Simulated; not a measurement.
# Gd4Ni2O10Ga2, PBE: a self-consistent calculation at fixed positions

Program: an electronic-structure code (development build), plane waves with its own PAW datasets. The cell is a slab in vacuum. It was generated, and needn't be a real material.

## Input

Lengths are in Å, energies in eV and positions fractional. Keys for the starting density, mixing and convergence are left out.

```yaml
crystal:
  lattice:
    - [3.527061, 0.0, 0.0]
    - [-0.094972, -5.37376, 0.0]
    - [0.0, 0.0, 18.02391]
  atoms:
    - { symbol: Gd, position: [0.580104, 0.554347, 0.215442] }
    - { symbol: Gd, position: [0.074351, 0.006966, 0.503001] }
    - { symbol: Gd, position: [0.046591, 0.053025, 0.158021] }
    - { symbol: Gd, position: [0.558172, 0.518703, 0.44603] }
    - { symbol: Ni, position: [0.566138, 0.076389, 0.040336] }
    - { symbol: Ni, position: [0.069801, 0.522887, 0.332097] }
    - { symbol: O, position: [0.088497, 0.779954, 0.236731] }
    - { symbol: O, position: [0.57063, 0.218234, 0.538476] }
    - { symbol: O, position: [0.061472, 0.308159, 0.245052] }
    - { symbol: O, position: [0.599422, 0.761896, 0.538086] }
    - { symbol: O, position: [0.563892, 0.827587, 0.127948] }
    - { symbol: O, position: [0.069758, 0.273058, 0.418304] }
    - { symbol: O, position: [0.580194, 0.297945, 0.128083] }
    - { symbol: O, position: [0.075553, 0.768561, 0.416929] }
    - { symbol: O, position: [0.106475, 0.068441, 0.04223] }
    - { symbol: O, position: [0.56034, 0.529033, 0.328159] }
    - { symbol: Ga, position: [0.088745, 0.555571, 0.038268] }
    - { symbol: Ga, position: [0.563708, 0.015213, 0.32921] }
kpoints:
  mp_grid: { grid: [5, 4, 1], shift: [0.0, 0.5, 0.0] }
magnetization:
  spin_polarized: false
scf:
  occupations: { method: fermi_dirac }
  lower_state_search: "off"
hamiltonian:
  pseudopotentials: { kind: paw }
  xc: pbe
basis:
  ecutwfc: 420
```

## Result

- Free energy: -62225.9873 eV per cell, -3456.9993 eV per atom (its zero depends on the PAW datasets)
- Energy extrapolated to zero smearing: -62224.8010 eV per cell
- Valence electrons: 194
- k-points at the start of the run: 10
- Spin: not polarised

Electrons near each atom are the smooth valence density's integral over a sphere (radii in Å: Gd 1.40, Ni 1.38, O 0.95, Ga 1.40). The spheres may overlap, only waves up to 11 Å⁻¹ are summed, and the values aren't ionic charges.

| Atom | Electrons |
|---|---|
| Gd 1 | 16.65 |
| Gd 2 | 16.40 |
| Gd 3 | 16.65 |
| Gd 4 | 16.41 |
| Ni 5 | 18.81 |
| Ni 6 | 19.10 |
| O 7 | 5.77 |
| O 8 | 5.60 |
| O 9 | 5.74 |
| O 10 | 5.60 |
| O 11 | 5.73 |
| O 12 | 5.72 |
| O 13 | 5.73 |
| O 14 | 5.76 |
| O 15 | 5.86 |
| O 16 | 5.96 |
| Ga 17 | 11.53 |
| Ga 18 | 11.63 |

Long-wave Fourier components of the smooth valence density, as its integral over the cell times exp(-iG·r), in electrons:

| h k l | d, Å | Re | Im |
|---|---|---|---|
| 0 0 1 | 18.024 | -16.1 | -102 |
| 0 0 2 | 9.012 | 24.3 | -7.98 |
| 0 0 3 | 6.008 | -8.42 | -23.9 |
| 0 1 0 | 5.374 | 0.03 | -2.53 |
| 0 1 1 | 5.150 | 18.4 | 4.64 |
| 0 1 -1 | 5.150 | 14.9 | -23.4 |
| 0 1 2 | 4.615 | 16.3 | -38.5 |
| 0 1 -2 | 4.615 | 32.1 | 22.5 |
| 0 0 4 | 4.506 | 20.0 | -18.3 |
| 0 1 3 | 4.005 | -23.8 | -7.72 |
| 0 1 -3 | 4.005 | -9.37 | 5.75 |
| 0 0 5 | 3.605 | -3.17 | -6.53 |
| 1 0 0 | 3.526 | -0.96 | -1.05 |
| 1 0 1 | 3.461 | -3.64 | -3.00 |

This state isn't known to be the ground state.
